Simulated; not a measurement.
# Sr3As3Na3, PBE: a self-consistent calculation at fixed positions

Program: an electronic-structure code (development build), plane waves with its own PAW datasets. The cell is strained, with displaced atoms. It was generated, and needn't be a real material.

## Input

Lengths are in Å, energies in eV and positions fractional. Keys for the starting density, mixing and convergence are left out.

```yaml
crystal:
  lattice:
    - [3.973734, 7.171434, 0.067366]
    - [-3.883666, 7.119433, -0.080076]
    - [0.086348, -0.004298, 4.402411]
  atoms:
    - { symbol: Sr, position: [0.600053, 0.411338, 0.539609] }
    - { symbol: Sr, position: [0.44794, 0.985541, 0.475476] }
    - { symbol: Sr, position: [0.002391, 0.575923, 0.489054] }
    - { symbol: As, position: [0.99231, 0.023998, 0.524348] }
    - { symbol: As, position: [0.327421, 0.341747, 0.004639] }
    - { symbol: As, position: [0.653944, 0.637252, 0.981265] }
    - { symbol: Na, position: [0.23798, 0.761621, 0.013067] }
    - { symbol: Na, position: [0.766192, 0.98306, 0.020373] }
    - { symbol: Na, position: [0.003769, 0.249776, 0.040137] }
kpoints:
  mp_grid: { grid: [3, 3, 4], shift: [0.5, 0.0, 0.5] }
magnetization:
  spin_polarized: false
scf:
  occupations: { method: fermi_dirac, width: 0.0108 }
  lower_state_search: "off"
hamiltonian:
  pseudopotentials: { kind: paw }
  xc: pbe
basis:
  ecutwfc: 420
```

## Result

- Free energy: -29667.4929 eV per cell, -3296.3881 eV per atom (its zero depends on the PAW datasets)
- Energy extrapolated to zero smearing: -29667.4929 eV per cell
- Valence electrons: 102
- k-points at the start of the run: 18
- Spin: not polarised

Electrons near each atom are the smooth valence density's integral over a sphere (radii in Å: Sr 1.40, As 1.40, Na 1.40). The spheres may overlap, only waves up to 11 Å⁻¹ are summed, and the values aren't ionic charges.

| Atom | Electrons |
|---|---|
| Sr 1 | 8.08 |
| Sr 2 | 8.01 |
| Sr 3 | 8.02 |
| As 4 | 14.00 |
| As 5 | 14.02 |
| As 6 | 14.09 |
| Na 7 | 8.35 |
| Na 8 | 8.33 |
| Na 9 | 8.38 |

Long-wave Fourier components of the smooth valence density, as the integral over the cell of the density times exp(-iG·r), in electrons:

| h k l | d, Å | Re | Im |
|---|---|---|---|
| 1 1 0 | 7.145 | 5.04 | -2.77 |
| 1 0 0 | 6.920 | 2.99 | 1.68 |
| 0 1 0 | 6.845 | -0.17 | -2.21 |
| 0 0 1 | 4.400 | 15.5 | -0.30 |
| 2 1 0 | 4.096 | 22.9 | 0.93 |
| 1 2 0 | 4.049 | 19.6 | 5.27 |
| 1 -1 0 | 3.926 | 20.8 | 5.87 |
| 1 0 1 | 3.769 | -13.3 | -4.44 |
| 0 1 -1 | 3.761 | -12.1 | 3.19 |
| 1 1 -1 | 3.750 | -9.13 | -3.29 |
| 1 1 1 | 3.743 | -7.40 | 3.91 |
| 1 0 -1 | 3.659 | -8.38 | -1.38 |
| 0 1 1 | 3.644 | -14.1 | -0.13 |
| 2 2 0 | 3.572 | 0.56 | -7.27 |

This state isn't known to be the ground state.
